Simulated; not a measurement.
# Au8Hg3Cs2, PBE: a self-consistent calculation at fixed positions

Program: an electronic-structure code (development build), plane waves with its own PAW datasets. The cell is a known structure type with other elements put in, then strained and with its atoms displaced. It was generated, and needn't be a real material.

## Input

Lengths are in Å, energies in eV and positions fractional. Keys for the starting density, mixing and convergence are left out.

```yaml
crystal:
  lattice:
    - [6.362785, 0.018636, 0.004738]
    - [3.154267, -9.113226, 0.019186]
    - [2.028069, 0.017279, -6.218549]
  atoms:
    - { symbol: Au, position: [0.722753, 0.361276, 0.053932] }
    - { symbol: Au, position: [0.09496, 0.628407, 0.075793] }
    - { symbol: Hg, position: [0.303067, 0.378332, 0.246729] }
    - { symbol: Hg, position: [0.70355, 0.610477, 0.223719] }
    - { symbol: Hg, position: [0.628672, 0.985734, 0.14634] }
    - { symbol: Cs, position: [0.77409, 0.241374, 0.582783] }
    - { symbol: Cs, position: [0.024562, 0.743418, 0.554646] }
    - { symbol: Au, position: [0.987819, 0.005541, 0.888311] }
    - { symbol: Au, position: [0.489722, 0.9914, 0.501091] }
    - { symbol: Au, position: [0.298594, 0.192867, 0.021707] }
    - { symbol: Au, position: [0.5121, 0.81792, 0.986939] }
    - { symbol: Au, position: [0.170702, 0.393177, 0.594034] }
    - { symbol: Au, position: [0.558169, 0.612752, 0.59431] }
kpoints:
  mp_grid: { grid: [3, 2, 3], shift: [0.5, 0.5, 0.0] }
magnetization:
  spin_polarized: false
scf:
  occupations: { method: fermi_dirac }
  lower_state_search: "off"
hamiltonian:
  pseudopotentials: { kind: paw }
  xc: pbe
basis:
  ecutwfc: 420
```

## Result

- Free energy: -157966.9594 eV per cell, -12151.3046 eV per atom (its zero depends on the PAW datasets)
- Energy extrapolated to zero smearing: -157966.9375 eV per cell
- Valence electrons: 230
- k-points at the start of the run: 9
- Spin: not polarised

Electrons near each atom are the smooth valence density's integral over a sphere (radii in Å: Au 1.40, Hg 1.40, Cs 1.40). The spheres may overlap, only waves up to 11 Å⁻¹ are summed, and the values aren't ionic charges.

| Atom | Electrons |
|---|---|
| Au 1 | 17.81 |
| Au 2 | 17.87 |
| Hg 3 | 19.26 |
| Hg 4 | 19.00 |
| Hg 5 | 19.24 |
| Cs 6 | 6.72 |
| Cs 7 | 6.72 |
| Au 8 | 17.82 |
| Au 9 | 18.05 |
| Au 10 | 17.85 |
| Au 11 | 17.87 |
| Au 12 | 18.16 |
| Au 13 | 17.94 |

Long-wave Fourier components of the smooth valence density, as its integral over the cell times exp(-iG·r), in electrons:

| h k l | d, Å | Re | Im |
|---|---|---|---|
| 0 1 0 | 9.122 | -11.3 | 0.33 |
| 0 0 1 | 6.220 | 34.2 | -28.1 |
| 1 0 0 | 5.751 | -33.5 | 2.28 |
| 1 1 0 | 5.735 | -40.1 | 0.28 |
| 0 1 -1 | 5.148 | 17.9 | -17.9 |
| 0 1 1 | 5.130 | 16.3 | 15.3 |
| 1 0 1 | 5.026 | 18.3 | 29.3 |
| 1 1 1 | 5.008 | 23.0 | 30.8 |
| 0 2 0 | 4.561 | 20.1 | 3.70 |
| 1 -1 0 | 4.299 | 10.3 | 18.2 |
| 1 2 0 | 4.280 | 8.31 | 6.76 |
| 1 -1 1 | 3.974 | -11.2 | -8.62 |
| 1 2 1 | 3.947 | -10.3 | -6.14 |
| 1 0 -1 | 3.712 | -0.52 | -11.8 |

This state isn't known to be the ground state.
